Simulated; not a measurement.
# HEr3In, r2SCAN: a self-consistent calculation at fixed positions

Program: an electronic-structure code (development build), plane waves with its own PAW datasets. The cell is a known structure type with other elements put in, at an estimated volume. It was generated, and needn't be a real material.

## Input

Lengths are in Å, energies in eV and positions fractional. Keys for the starting density, mixing and convergence are left out.

```yaml
crystal:
  lattice:
    - [4.69769028, 0.0, 0.0]
    - [0.0, 4.69769028, 0.0]
    - [0.0, 0.0, 4.69769028]
  atoms:
    - { symbol: H, position: [0.5, 0.5, 0.5] }
    - { symbol: Er, position: [0.5, 0.5, 0.0] }
    - { symbol: Er, position: [0.0, 0.5, 0.5] }
    - { symbol: Er, position: [0.5, 0.0, 0.5] }
    - { symbol: In, position: [0.0, 0.0, 0.0] }
kpoints:
  mp_grid: { grid: [4, 4, 4], shift: [0.0, 0.0, 0.0] }
magnetization:
  spin_polarized: false
scf:
  occupations: { method: fermi_dirac }
  lower_state_search: standard
hamiltonian:
  pseudopotentials: { kind: paw }
  xc: r2scan
basis:
  ecutwfc: 500
```

## Result

- Free energy: -41920.2028 eV per cell, -8384.0406 eV per atom (its zero depends on the PAW datasets)
- Energy extrapolated to zero smearing: -41919.7004 eV per cell
- Valence electrons: 80
- k-points at the start of the run: 36 (the crystal's symmetry wasn't imposed)
- Spin: not polarised

Electrons near each atom are the smooth valence density's integral over a sphere (radii in Å: H 0.66, Er 1.40, In 1.40). The spheres may overlap, only waves up to 11 Å⁻¹ are summed, and the values aren't ionic charges.

| Atom | Electrons |
|---|---|
| H 1 | 0.70 |
| Er 2 | 20.09 |
| Er 3 | 20.09 |
| Er 4 | 20.09 |
| In 5 | 11.61 |

Long-wave Fourier components of the smooth valence density, as its integral over the cell times exp(-iG·r), in electrons:

| h k l | d, Å | Re | Im |
|---|---|---|---|
| 0 0 1 | 4.698 | -8.62 | 0.00 |
| 0 1 0 | 4.698 | -8.62 | 0.00 |
| 1 0 0 | 4.698 | -8.62 | 0.00 |
| 0 1 1 | 3.322 | -6.45 | 0.00 |
| 0 1 -1 | 3.322 | -6.44 | 0.00 |
| 1 0 1 | 3.322 | -6.45 | 0.00 |
| 1 0 -1 | 3.322 | -6.44 | 0.00 |
| 1 1 0 | 3.322 | -6.45 | 0.00 |
| 1 -1 0 | 3.322 | -6.44 | 0.00 |
| 1 1 1 | 2.712 | 46.9 | 0.00 |
| 1 1 -1 | 2.712 | 46.9 | 0.00 |
| 1 -1 1 | 2.712 | 46.9 | 0.00 |
| 1 -1 -1 | 2.712 | 46.9 | 0.00 |
| 0 0 2 | 2.349 | 42.7 | 0.00 |

This state isn't known to be the ground state.
